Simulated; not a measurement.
# Sn6Pr2, r2SCAN: a self-consistent calculation at fixed positions

Program: an electronic-structure code (development build), plane waves with its own PAW datasets. The cell matches entry 1539066 of the Crystallography Open Database, at 1.005 times its volume per atom.

## Input

Lengths are in Å, energies in eV and positions fractional. Keys for the starting density, mixing and convergence are left out.

```yaml
crystal:
  lattice:
    - [4.73300183, 0.0, 0.0]
    - [0.0, 9.46600367, 0.0]
    - [0.0, 0.0, 4.73300183]
  atoms:
    - { symbol: Sn, position: [0.0, 0.25, 0.5] }
    - { symbol: Sn, position: [0.0, 0.75, 0.5] }
    - { symbol: Sn, position: [0.5, 0.0, 0.5] }
    - { symbol: Sn, position: [0.5, 0.5, 0.5] }
    - { symbol: Sn, position: [0.5, 0.25, 0.0] }
    - { symbol: Sn, position: [0.5, 0.75, 0.0] }
    - { symbol: Pr, position: [0.0, 0.0, 0.0], spin: 2.0 }
    - { symbol: Pr, position: [0.0, 0.5, 0.0], spin: -2.0 }
kpoints:
  mp_grid: { grid: [4, 2, 4], shift: [0.0, 0.0, 0.0] }
magnetization:
  spin_polarized: true
scf:
  occupations: { method: fermi_dirac }
hamiltonian:
  pseudopotentials: { kind: paw }
  xc: r2scan
basis:
  ecutwfc: 500
```

## Result

- Free energy: -50133.8420 eV per cell, -6266.7303 eV per atom (its zero depends on the PAW datasets)
- Energy extrapolated to zero smearing: -50133.7320 eV per cell
- Valence electrons: 110
- k-points at the start of the run: 20 (the crystal's symmetry wasn't imposed)
- Spin: collinear
- Total spin moment of the cell: about 0.0 μB

Electrons near each atom are the smooth valence density's integral over a sphere (radii in Å: Sn 1.40, Pr 1.40). The spheres may overlap, only waves up to 11 Å⁻¹ are summed, and the values aren't ionic charges. The spin moments are the program's own, from other spheres that don't overlap.

| Atom | Electrons | Spin moment, μB |
|---|---|---|
| Sn 1 | 12.23 | 0.00 |
| Sn 2 | 12.23 | 0.00 |
| Sn 3 | 12.22 | 0.01 |
| Sn 4 | 12.22 | -0.01 |
| Sn 5 | 12.23 | 0.00 |
| Sn 6 | 12.23 | 0.00 |
| Pr 7 | 10.51 | 2.36 |
| Pr 8 | 10.51 | -2.36 |

Long-wave Fourier components of the smooth valence density, as its integral over the cell times exp(-iG·r), in electrons:

| h k l | d, Å | Re | Im |
|---|---|---|---|
| 0 2 0 | 4.733 | -3.99 | 0.00 |
| 0 0 1 | 4.733 | -3.98 | 0.00 |
| 1 0 0 | 4.733 | -3.98 | 0.00 |
| 0 2 1 | 3.347 | -4.95 | 0.00 |
| 0 2 -1 | 3.347 | -4.95 | 0.00 |
| 1 2 0 | 3.347 | -4.95 | 0.00 |
| 1 -2 0 | 3.347 | -4.95 | 0.00 |
| 1 0 1 | 3.347 | -4.96 | 0.00 |
| 1 0 -1 | 3.347 | -4.96 | 0.00 |
| 1 2 1 | 2.733 | 54.5 | 0.00 |
| 1 2 -1 | 2.733 | 54.5 | 0.00 |
| 1 -2 1 | 2.733 | 54.5 | 0.00 |
| 1 -2 -1 | 2.733 | 54.5 | 0.00 |
| 0 4 0 | 2.366 | 45.9 | 0.00 |

This state isn't known to be the ground state. An open f shell has many self-consistent states, and a run often ends in a higher one.
